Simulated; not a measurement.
# Sc4Fe4O12, PBE +U: a self-consistent calculation at fixed positions

Program: an electronic-structure code (development build), plane waves with its own PAW datasets. The cell matches entry 4122825 of the Crystallography Open Database, at 1.017 times its volume per atom.

## Input

Lengths are in Å, energies in eV and positions fractional. Keys for the starting density, mixing and convergence are left out.

```yaml
crystal:
  lattice:
    - [5.22590388, 3.01718317, 9.34289203]
    - [-2.61295194, 1.50859158, 4.67144602]
    - [0.0, -3.01717311, 4.67144602]
  atoms:
    - { symbol: Sc, position: [0.10525, 0.2105, 0.2105] }
    - { symbol: Sc, position: [0.60525, 0.2105, 0.2105] }
    - { symbol: Sc, position: [0.35525, 0.7105, 0.7105] }
    - { symbol: Sc, position: [0.85525, 0.7105, 0.7105] }
    - { symbol: Fe, position: [0.0, 0.0, 0.0] }
    - { symbol: Fe, position: [0.5, 0.0, 0.0] }
    - { symbol: Fe, position: [0.25, 0.5, 0.5] }
    - { symbol: Fe, position: [0.75, 0.5, 0.5] }
    - { symbol: O, position: [0.06025, 0.3997, 0.7933] }
    - { symbol: O, position: [0.56025, 0.3997, 0.7933] }
    - { symbol: O, position: [0.39665, 0.1205, 0.3997] }
    - { symbol: O, position: [0.89665, 0.1205, 0.3997] }
    - { symbol: O, position: [0.19985, 0.7933, 0.1205] }
    - { symbol: O, position: [0.69985, 0.7933, 0.1205] }
    - { symbol: O, position: [0.14665, 0.8997, 0.6205] }
    - { symbol: O, position: [0.64665, 0.8997, 0.6205] }
    - { symbol: O, position: [0.44985, 0.6205, 0.2933] }
    - { symbol: O, position: [0.94985, 0.6205, 0.2933] }
    - { symbol: O, position: [0.31025, 0.2933, 0.8997] }
    - { symbol: O, position: [0.81025, 0.2933, 0.8997] }
kpoints:
  mp_grid: { grid: [2, 4, 4], shift: [0.0, 0.0, 0.0] }
magnetization:
  spin_polarized: true
scf:
  occupations: { method: fermi_dirac, width: 0.0157 }
hamiltonian:
  pseudopotentials: { kind: paw }
  xc: pbe
  hubbard:
    projectors: atomic
    sites:
      - { species: Fe, l: d, u_eff: 3.39 }
      - { species: O, l: p, u_eff: 2.94 }
basis:
  ecutwfc: 420
```

## Result

- Free energy: -33277.4667 eV per cell, -1663.8733 eV per atom (its zero depends on the PAW datasets)
- Energy extrapolated to zero smearing: -33277.4667 eV per cell
- Valence electrons: 180
- k-points at the start of the run: 20 (the crystal's symmetry wasn't imposed)
- Spin: collinear
- Total spin moment of the cell: about 0.0 μB

Electrons near each atom are the smooth valence density's integral over a sphere (radii in Å: Sc 1.40, Fe 1.40, O 0.95). The spheres may overlap, only waves up to 11 Å⁻¹ are summed, and the values aren't ionic charges. The spin moments are the program's own, from other spheres that don't overlap.

| Atom | Electrons | Spin moment, μB |
|---|---|---|
| Sc 1 | 9.99 | 0.01 |
| Sc 2 | 9.99 | 0.01 |
| Sc 3 | 9.99 | -0.01 |
| Sc 4 | 9.99 | -0.01 |
| Fe 5 | 15.62 | 3.86 |
| Fe 6 | 15.62 | 3.86 |
| Fe 7 | 15.62 | -3.86 |
| Fe 8 | 15.62 | -3.86 |
| O 9 | 5.77 | -0.04 |
| O 10 | 5.77 | -0.04 |
| O 11 | 5.77 | -0.04 |
| O 12 | 5.77 | -0.04 |
| O 13 | 5.77 | -0.04 |
| O 14 | 5.77 | -0.04 |
| O 15 | 5.77 | 0.04 |
| O 16 | 5.77 | 0.04 |
| O 17 | 5.77 | 0.04 |
| O 18 | 5.77 | 0.04 |
| O 19 | 5.77 | 0.04 |
| O 20 | 5.77 | 0.04 |

Long-wave Fourier components of the smooth valence density, as its integral over the cell times exp(-iG·r), in electrons:

| h k l | d, Å | Re | Im |
|---|---|---|---|
| 2 1 0 | 3.802 | 28.0 | -20.2 |
| 0 1 1 | 3.802 | 28.0 | -20.2 |
| 2 0 1 | 3.802 | 28.0 | -20.2 |
| 2 2 1 | 2.770 | 49.0 | 18.8 |
| 4 1 1 | 2.770 | 49.0 | 18.8 |
| 2 1 2 | 2.770 | 49.0 | 18.8 |
| 2 -1 0 | 2.613 | 39.5 | 0.00 |
| 2 0 -1 | 2.613 | 39.5 | 0.00 |
| 0 1 -1 | 2.613 | 39.5 | 0.00 |
| 4 2 2 | 2.336 | 5.46 | 12.0 |
| 4 1 0 | 2.280 | -33.1 | 14.0 |
| 2 2 0 | 2.280 | 33.1 | -14.0 |
| 0 2 1 | 2.280 | -33.1 | 14.0 |
| 4 0 1 | 2.280 | 33.1 | -14.0 |

This state isn't known to be the ground state.
